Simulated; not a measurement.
# Nd2Mn4Si4, PBE: a self-consistent calculation at fixed positions

Program: an electronic-structure code (development build), plane waves with its own PAW datasets. The cell matches entry 1008547 of the Crystallography Open Database, at 1.023 times its volume per atom.

## Input

Lengths are in Å, energies in eV and positions fractional. Keys for the starting density, mixing and convergence are left out.

```yaml
crystal:
  lattice:
    - [0.0, 4.02664738, 0.0]
    - [2.01332369, -2.01332369, 5.27918059]
    - [-4.02664738, 0.0, 10.55836117]
  atoms:
    - { symbol: Nd, position: [0.0, 0.0, 0.0] }
    - { symbol: Nd, position: [0.5, 0.0, 0.5] }
    - { symbol: Mn, position: [0.125, 0.25, 0.625] }
    - { symbol: Mn, position: [0.625, 0.25, 0.125] }
    - { symbol: Mn, position: [0.375, 0.75, 0.875] }
    - { symbol: Mn, position: [0.875, 0.75, 0.375] }
    - { symbol: Si, position: [0.18985, 0.3797, 0.18985] }
    - { symbol: Si, position: [0.68985, 0.3797, 0.68985] }
    - { symbol: Si, position: [0.31015, 0.6203, 0.31015] }
    - { symbol: Si, position: [0.81015, 0.6203, 0.81015] }
kpoints:
  mp_grid: { grid: [5, 5, 3], shift: [0.0, 0.0, 0.0] }
magnetization:
  spin_polarized: true
scf:
  occupations: { method: fermi_dirac }
hamiltonian:
  pseudopotentials: { kind: paw }
  xc: pbe
basis:
  ecutwfc: 420
```

## Result

- Free energy: -32806.0766 eV per cell, -3280.6077 eV per atom (its zero depends on the PAW datasets)
- Energy extrapolated to zero smearing: -32805.9026 eV per cell
- Valence electrons: 104
- k-points at the start of the run: 24
- Spin: collinear
- Total spin moment of the cell: about 1.4 μB

Electrons near each atom are the smooth valence density's integral over a sphere (radii in Å: Nd 1.40, Mn 1.40, Si 1.40). The spheres may overlap, only waves up to 11 Å⁻¹ are summed, and the values aren't ionic charges. The spin moments are the program's own, from other spheres that don't overlap.

| Atom | Electrons | Spin moment, μB |
|---|---|---|
| Nd 1 | 11.57 | -3.23 |
| Nd 2 | 11.57 | -3.23 |
| Mn 3 | 14.61 | 2.10 |
| Mn 4 | 14.61 | 2.10 |
| Mn 5 | 14.61 | 2.10 |
| Mn 6 | 14.61 | 2.10 |
| Si 7 | 3.63 | -0.08 |
| Si 8 | 3.63 | -0.08 |
| Si 9 | 3.63 | -0.08 |
| Si 10 | 3.63 | -0.08 |

Long-wave Fourier components of the smooth valence density, as its integral over the cell times exp(-iG·r), in electrons:

| h k l | d, Å | Re | Im |
|---|---|---|---|
| 0 1 2 | 5.279 | -30.9 | 0.00 |
| 0 1 0 | 3.762 | 11.5 | 0.00 |
| 1 0 1 | 3.762 | 11.5 | 0.00 |
| 1 -1 -1 | 3.762 | 11.5 | 0.00 |
| 0 0 2 | 3.762 | 11.5 | 0.00 |
| 1 0 -1 | 2.847 | -24.3 | 0.00 |
| 1 -1 1 | 2.847 | -24.3 | 0.00 |
| 0 2 2 | 2.650 | 12.9 | 0.00 |
| 1 1 3 | 2.650 | 12.9 | 0.00 |
| 1 -2 -3 | 2.650 | 12.9 | 0.00 |
| 0 1 4 | 2.650 | 12.9 | 0.00 |
| 0 2 4 | 2.640 | 46.0 | 0.00 |
| 1 1 1 | 2.506 | 46.7 | 0.00 |
| 1 -2 -1 | 2.506 | 46.7 | 0.00 |

This state isn't known to be the ground state. An open f shell has many self-consistent states, and a run often ends in a higher one.
